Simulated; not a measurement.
# YbGe2Al2, a composed functional: a self-consistent calculation at fixed positions

Program: an electronic-structure code (development build), plane waves with its own PAW datasets. The cell is a known structure type with other elements put in, at an estimated volume. It was generated, and needn't be a real material.

## Input

Lengths are in Å, energies in eV and positions fractional. Keys for the starting density, mixing and convergence are left out.

```yaml
crystal:
  lattice:
    - [2.035279, 3.525205, 0.0]
    - [-2.035279, 3.525205, 0.0]
    - [0.0, 0.0, 7.07083]
  atoms:
    - { symbol: Yb, position: [0.0, 0.0, 0.0] }
    - { symbol: Ge, position: [0.33333, 0.33334, 0.2684] }
    - { symbol: Ge, position: [0.66667, 0.66666, 0.7316] }
    - { symbol: Al, position: [0.33333, 0.33334, 0.6383] }
    - { symbol: Al, position: [0.66667, 0.66666, 0.3617] }
kpoints:
  mp_grid: { grid: [3, 3, 2], shift: [0, 0, 0] }
magnetization:
  spin_polarized: false
scf:
  occupations: { method: fermi_dirac }
hamiltonian:
  pseudopotentials: { kind: paw }
  xc:
    exchange: pbe
    correlation: pbe
    exx: { coeff: 0.144, omega: 0.319 }
basis:
  ecutwfc: 420
```

## Result

The hybrid ran on the mesh above. Its free energy and density were then corrected to a 5×5×3 mesh, by adding the change that a PBE run showed between the two meshes.

- Free energy: -23462.4450 eV per cell, -4692.4890 eV per atom (its zero depends on the PAW datasets)
- Valence electrons: 58
- k-points at the start of the run: 6
- Spin: not polarised

Electrons near each atom are the smooth valence density's integral over a sphere (radii in Å: Yb 1.40, Ge 1.40, Al 1.40). The spheres may overlap, only waves up to 11 Å⁻¹ are summed, and the values aren't ionic charges.

| Atom | Electrons |
|---|---|
| Yb 1 | 22.07 |
| Ge 2 | 13.32 |
| Ge 3 | 13.32 |
| Al 4 | 2.25 |
| Al 5 | 2.25 |

Long-wave Fourier components of the smooth valence density, as its integral over the cell times exp(-iG·r), in electrons:

| h k l | d, Å | Re | Im |
|---|---|---|---|
| 0 0 1 | 7.071 | 16.2 | 0.00 |
| 0 0 2 | 3.535 | -3.06 | 0.00 |
| 0 1 0 | 3.525 | 6.45 | 0.00 |
| 1 0 0 | 3.525 | 6.45 | 0.00 |
| 1 1 0 | 3.525 | 6.45 | 0.00 |
| 0 1 1 | 3.155 | 2.05 | 0.00 |
| 0 1 -1 | 3.155 | 34.9 | 0.00 |
| 1 0 1 | 3.155 | 2.05 | 0.00 |
| 1 0 -1 | 3.155 | 34.9 | 0.00 |
| 1 1 1 | 3.155 | 34.9 | 0.00 |
| 1 1 -1 | 3.155 | 2.05 | 0.00 |
| 0 1 2 | 2.496 | 26.3 | 0.00 |
| 0 1 -2 | 2.496 | 19.8 | 0.00 |
| 1 0 2 | 2.496 | 26.3 | 0.00 |

This state isn't known to be the ground state.
